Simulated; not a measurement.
# Cr2Si2Lu, a composed functional: a self-consistent calculation at fixed positions

Program: an electronic-structure code (development build), plane waves with its own PAW datasets. The cell is a known structure type with other elements put in, at an estimated volume. It was generated, and needn't be a real material.

## Input

Lengths are in Å, energies in eV and positions fractional. Keys for the starting density, mixing and convergence are left out.

```yaml
crystal:
  lattice:
    - [0.0, 3.998093, 0.0]
    - [3.998093, 0.0, 0.0]
    - [1.999046, 1.999046, -4.815507]
  atoms:
    - { symbol: Cr, position: [0.75, 0.25, 0.5] }
    - { symbol: Cr, position: [0.25, 0.75, 0.5] }
    - { symbol: Si, position: [0.375, 0.375, 0.25] }
    - { symbol: Si, position: [0.625, 0.625, 0.75] }
    - { symbol: Lu, position: [0.0, 0.0, 0.0] }
kpoints:
  mp_grid: { grid: [3, 3, 3], shift: [0, 0, 0] }
magnetization:
  spin_polarized: false
scf:
  occupations: { method: fermi_dirac }
hamiltonian:
  pseudopotentials: { kind: paw }
  xc:
    exchange: pbe
    correlation: pbe
    exx: { coeff: 0.42, omega: 0.154 }
basis:
  ecutwfc: 420
```

## Result

The hybrid ran on the mesh above. Its free energy and density were then corrected to a 5×5×4 mesh, by adding the change that a PBE run showed between the two meshes.

- Free energy: -22755.6820 eV per cell, -4551.1364 eV per atom (its zero depends on the PAW datasets)
- Valence electrons: 61
- k-points at the start of the run: 6
- Spin: not polarised

Electrons near each atom are the smooth valence density's integral over a sphere (radii in Å: Cr 1.40, Si 1.40, Lu 1.40). The spheres may overlap, only waves up to 11 Å⁻¹ are summed, and the values aren't ionic charges.

| Atom | Electrons |
|---|---|
| Cr 1 | 13.82 |
| Cr 2 | 13.82 |
| Si 3 | 4.02 |
| Si 4 | 4.02 |
| Lu 5 | 22.77 |

Long-wave Fourier components of the smooth valence density, as its integral over the cell times exp(-iG·r), in electrons:

| h k l | d, Å | Re | Im |
|---|---|---|---|
| 0 0 1 | 4.816 | -2.63 | 0.00 |
| 0 1 0 | 3.693 | 16.5 | 0.00 |
| 1 0 0 | 3.693 | 16.5 | 0.00 |
| 0 1 1 | 3.693 | 16.5 | 0.00 |
| 1 0 1 | 3.693 | 16.5 | 0.00 |
| 1 -1 0 | 2.827 | 0.40 | 0.00 |
| 1 1 1 | 2.827 | 0.41 | 0.00 |
| 0 1 -1 | 2.503 | 16.0 | 0.00 |
| 1 0 -1 | 2.503 | 16.0 | 0.00 |
| 0 1 2 | 2.503 | 16.0 | 0.00 |
| 1 0 2 | 2.503 | 16.0 | 0.00 |
| 1 1 0 | 2.438 | 30.8 | 0.00 |
| 1 -1 1 | 2.438 | 30.8 | 0.00 |
| 1 -1 -1 | 2.438 | 30.8 | 0.00 |

This state isn't known to be the ground state.
